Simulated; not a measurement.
# DyO2, PBE: a self-consistent calculation at fixed positions

Program: an electronic-structure code (development build), plane waves with its own PAW datasets. The system is an isolated atom, molecule or cluster in a periodic box.

## Input

Lengths are in Å, energies in eV and positions fractional. Keys for the starting density, mixing and convergence are left out.

```yaml
crystal:
  lattice:
    - [11.326837, 0.0, 0.0]
    - [0.0, 11.326837, 0.0]
    - [0.0, 0.0, 11.326837]
  atoms:
    - { symbol: Dy, position: [0.5, 0.5, 0.5] }
    - { symbol: O, position: [0.5, 0.33748149, 0.5] }
    - { symbol: O, position: [0.66251851, 0.5, 0.5] }
kpoints:
  mp_grid: { grid: [1, 1, 1], shift: [0.0, 0.0, 0.0] }
magnetization:
  spin_polarized: false
scf:
  occupations: { method: cold, width: 0.1923 }
  lower_state_search: "off"
hamiltonian:
  pseudopotentials: { kind: paw }
  xc: pbe
basis:
  ecutwfc: 420
```

## Result

- Free energy: -11733.3497 eV per cell, -3911.1166 eV per atom (its zero depends on the PAW datasets)
- Energy extrapolated to zero smearing: -11733.2962 eV per cell
- Valence electrons: 32
- k-points at the start of the run: 1
- Spin: not polarised

Electrons near each atom are the smooth valence density's integral over a sphere (radii in Å: Dy 1.40, O 0.95). The spheres may overlap, only waves up to 11 Å⁻¹ are summed, and the values aren't ionic charges.

| Atom | Electrons |
|---|---|
| Dy 1 | 18.86 |
| O 2 | 5.57 |
| O 3 | 5.57 |

Long-wave Fourier components of the smooth valence density, as its integral over the cell times exp(-iG·r), in electrons:

| h k l | d, Å | Re | Im |
|---|---|---|---|
| 0 0 1 | 11.327 | -31.1 | 0.00 |
| 0 1 0 | 11.327 | -28.0 | -5.45 |
| 1 0 0 | 11.327 | -28.0 | 5.45 |
| 0 1 1 | 8.009 | 27.2 | 5.28 |
| 0 1 -1 | 8.009 | 27.2 | 5.28 |
| 1 0 1 | 8.009 | 27.2 | -5.28 |
| 1 0 -1 | 8.009 | 27.2 | -5.28 |
| 1 1 0 | 8.009 | 24.1 | 0.00 |
| 1 -1 0 | 8.009 | 24.2 | -10.6 |
| 1 1 1 | 6.540 | -23.5 | 0.00 |
| 1 1 -1 | 6.540 | -23.5 | 0.00 |
| 1 -1 1 | 6.540 | -23.5 | 10.3 |
| 1 -1 -1 | 6.540 | -23.5 | 10.3 |
| 0 0 2 | 5.663 | 28.5 | 0.00 |

This state isn't known to be the ground state.
